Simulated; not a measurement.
# Bi5K5S10, a composed functional: a self-consistent calculation at fixed positions

Program: an electronic-structure code (development build), plane waves with its own PAW datasets. The cell is a slab in vacuum. It was generated, and needn't be a real material.

## Input

Lengths are in Å, energies in eV and positions fractional. Keys for the starting density, mixing and convergence are left out.

```yaml
crystal:
  lattice:
    - [8.878195, 0.0, 0.0]
    - [0.042459, -4.207418, 0.0]
    - [0.0, 0.0, 26.085468]
  atoms:
    - { symbol: Bi, position: [0.886607, 0.240117, 0.054994] }
    - { symbol: Bi, position: [0.676314, 0.760877, 0.171179] }
    - { symbol: Bi, position: [0.425402, 0.305543, 0.281356] }
    - { symbol: Bi, position: [0.213022, 0.786273, 0.395551] }
    - { symbol: Bi, position: [0.020341, 0.333301, 0.519318] }
    - { symbol: K, position: [0.387167, 0.229504, 0.058259] }
    - { symbol: K, position: [0.152901, 0.744137, 0.164924] }
    - { symbol: K, position: [0.932283, 0.291852, 0.286877] }
    - { symbol: K, position: [0.697453, 0.782033, 0.40699] }
    - { symbol: K, position: [0.497528, 0.314688, 0.518162] }
    - { symbol: S, position: [0.10648, 0.79096, 0.044361] }
    - { symbol: S, position: [0.889689, 0.288404, 0.166811] }
    - { symbol: S, position: [0.666723, 0.841126, 0.278369] }
    - { symbol: S, position: [0.459551, 0.248162, 0.397576] }
    - { symbol: S, position: [0.217598, 0.824457, 0.511096] }
    - { symbol: S, position: [0.656897, 0.715862, 0.058749] }
    - { symbol: S, position: [0.423316, 0.288963, 0.177195] }
    - { symbol: S, position: [0.195873, 0.803901, 0.298191] }
    - { symbol: S, position: [0.98125, 0.263452, 0.405824] }
    - { symbol: S, position: [0.757809, 0.775234, 0.528583] }
kpoints:
  mp_grid: { grid: [2, 4, 1], shift: [0.0, 0.5, 0.0] }
magnetization:
  spin_polarized: false
scf:
  occupations: { method: fermi_dirac }
  lower_state_search: "off"
hamiltonian:
  pseudopotentials: { kind: paw }
  xc: { exchange: r2scan, correlation: pbesol }
basis:
  ecutwfc: 500
```

## Result

- Free energy: -78959.8054 eV per cell, -3947.9903 eV per atom (its zero depends on the PAW datasets)
- Energy extrapolated to zero smearing: -78959.7888 eV per cell
- Valence electrons: 180
- k-points at the start of the run: 4
- Spin: not polarised

Electrons near each atom are the smooth valence density's integral over a sphere (radii in Å: Bi 1.40, K 1.40, S 1.32). The spheres may overlap, only waves up to 11 Å⁻¹ are summed, and the values aren't ionic charges.

| Atom | Electrons |
|---|---|
| Bi 1 | 12.48 |
| Bi 2 | 12.50 |
| Bi 3 | 12.48 |
| Bi 4 | 12.54 |
| Bi 5 | 12.48 |
| K 6 | 7.83 |
| K 7 | 7.85 |
| K 8 | 7.86 |
| K 9 | 7.87 |
| K 10 | 7.84 |
| S 11 | 5.24 |
| S 12 | 5.29 |
| S 13 | 5.25 |
| S 14 | 5.25 |
| S 15 | 5.30 |
| S 16 | 5.25 |
| S 17 | 5.28 |
| S 18 | 5.35 |
| S 19 | 5.22 |
| S 20 | 5.17 |

Long-wave Fourier components of the smooth valence density, as its integral over the cell times exp(-iG·r), in electrons:

| h k l | d, Å | Re | Im |
|---|---|---|---|
| 0 0 1 | 26.085 | -21.4 | -94.4 |
| 0 0 2 | 13.043 | 21.5 | -11.8 |
| 1 0 0 | 8.878 | 5.01 | 0.20 |
| 0 0 3 | 8.695 | -16.7 | -20.0 |
| 1 0 1 | 8.404 | -2.06 | 21.4 |
| 1 0 -1 | 8.404 | -1.64 | 7.73 |
| 1 0 2 | 7.339 | 35.7 | -3.84 |
| 1 0 -2 | 7.339 | 1.00 | 3.47 |
| 0 0 4 | 6.521 | 14.7 | -21.6 |
| 1 0 3 | 6.212 | -3.05 | -16.8 |
| 1 0 -3 | 6.212 | -0.97 | -0.15 |
| 1 0 4 | 5.256 | 0.19 | -5.08 |
| 1 0 -4 | 5.256 | 3.29 | 7.41 |
| 0 0 5 | 5.217 | -7.56 | -2.09 |

This state isn't known to be the ground state.
